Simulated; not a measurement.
# Ni4Th2, LDA with spin-orbit coupling: a self-consistent calculation at fixed positions

Program: an electronic-structure code (development build), plane waves with its own PAW datasets. The cell is a known structure type with other elements put in, at an estimated volume. It was generated, and needn't be a real material.

## Input

Lengths are in Å, energies in eV and positions fractional. Keys for the starting density, mixing and convergence are left out.

```yaml
crystal:
  lattice:
    - [0.0, 3.740511, 3.740511]
    - [3.740511, 0.0, 3.740511]
    - [3.740511, 3.740511, 0.0]
  atoms:
    - { symbol: Ni, position: [0.625, 0.625, 0.625], spin: 2, spin_axis: [0.70711, 0.70711, 0.0] }
    - { symbol: Ni, position: [0.125, 0.625, 0.625], spin: 2, spin_axis: [0.70711, 0.70711, 0.0] }
    - { symbol: Ni, position: [0.625, 0.625, 0.125], spin: 2, spin_axis: [0.70711, 0.70711, 0.0] }
    - { symbol: Ni, position: [0.625, 0.125, 0.625], spin: 2, spin_axis: [0.70711, 0.70711, 0.0] }
    - { symbol: Th, position: [0.0, 0.0, 0.0] }
    - { symbol: Th, position: [0.25, 0.25, 0.25] }
kpoints:
  mp_grid: { grid: [4, 4, 4], shift: [0.0, 0.0, 0.0] }
magnetization:
  noncollinear: true
  spin_orbit: true
scf:
  occupations: { method: fermi_dirac }
hamiltonian:
  pseudopotentials: { kind: paw_fr }
  xc: lda
basis:
  ecutwfc: 420
```

## Result

- Free energy: -48980.9685 eV per cell, -8163.4947 eV per atom (its zero depends on the PAW datasets)
- Energy extrapolated to zero smearing: -48980.8632 eV per cell
- Valence electrons: 96
- k-points at the start of the run: 18
- Spin: spinor wavefunctions, with every site's spin moment under 0.01 μB

Electrons near each atom are the smooth valence density's integral over a sphere (radii in Å: Ni 1.38, Th 1.40). The spheres may overlap, only waves up to 11 Å⁻¹ are summed, and the values aren't ionic charges.

| Atom | Electrons |
|---|---|
| Ni 1 | 17.63 |
| Ni 2 | 17.63 |
| Ni 3 | 17.63 |
| Ni 4 | 17.63 |
| Th 5 | 8.81 |
| Th 6 | 8.81 |

Long-wave Fourier components of the smooth valence density, as the integral over the cell of the density times exp(-iG·r), in electrons:

| h k l | d, Å | Re | Im |
|---|---|---|---|
| 0 1 0 | 4.319 | -15.4 | 15.4 |
| 1 0 0 | 4.319 | -15.4 | 15.4 |
| 0 0 1 | 4.319 | -15.4 | 15.4 |
| 1 1 1 | 4.319 | -15.4 | -15.4 |
| 1 -1 0 | 2.645 | 5.63 | 0.00 |
| 0 1 -1 | 2.645 | 5.63 | 0.00 |
| 1 0 -1 | 2.645 | 5.63 | 0.00 |
| 1 2 1 | 2.645 | 5.63 | 0.00 |
| 2 1 1 | 2.645 | 5.63 | 0.00 |
| 1 1 2 | 2.645 | 5.63 | 0.00 |
| 0 2 1 | 2.256 | 18.0 | 18.0 |
| 1 2 0 | 2.256 | 18.0 | 18.0 |
| 1 -1 1 | 2.256 | 18.0 | -18.0 |
| 1 -1 -1 | 2.256 | 18.0 | 18.0 |

This state isn't known to be the ground state.
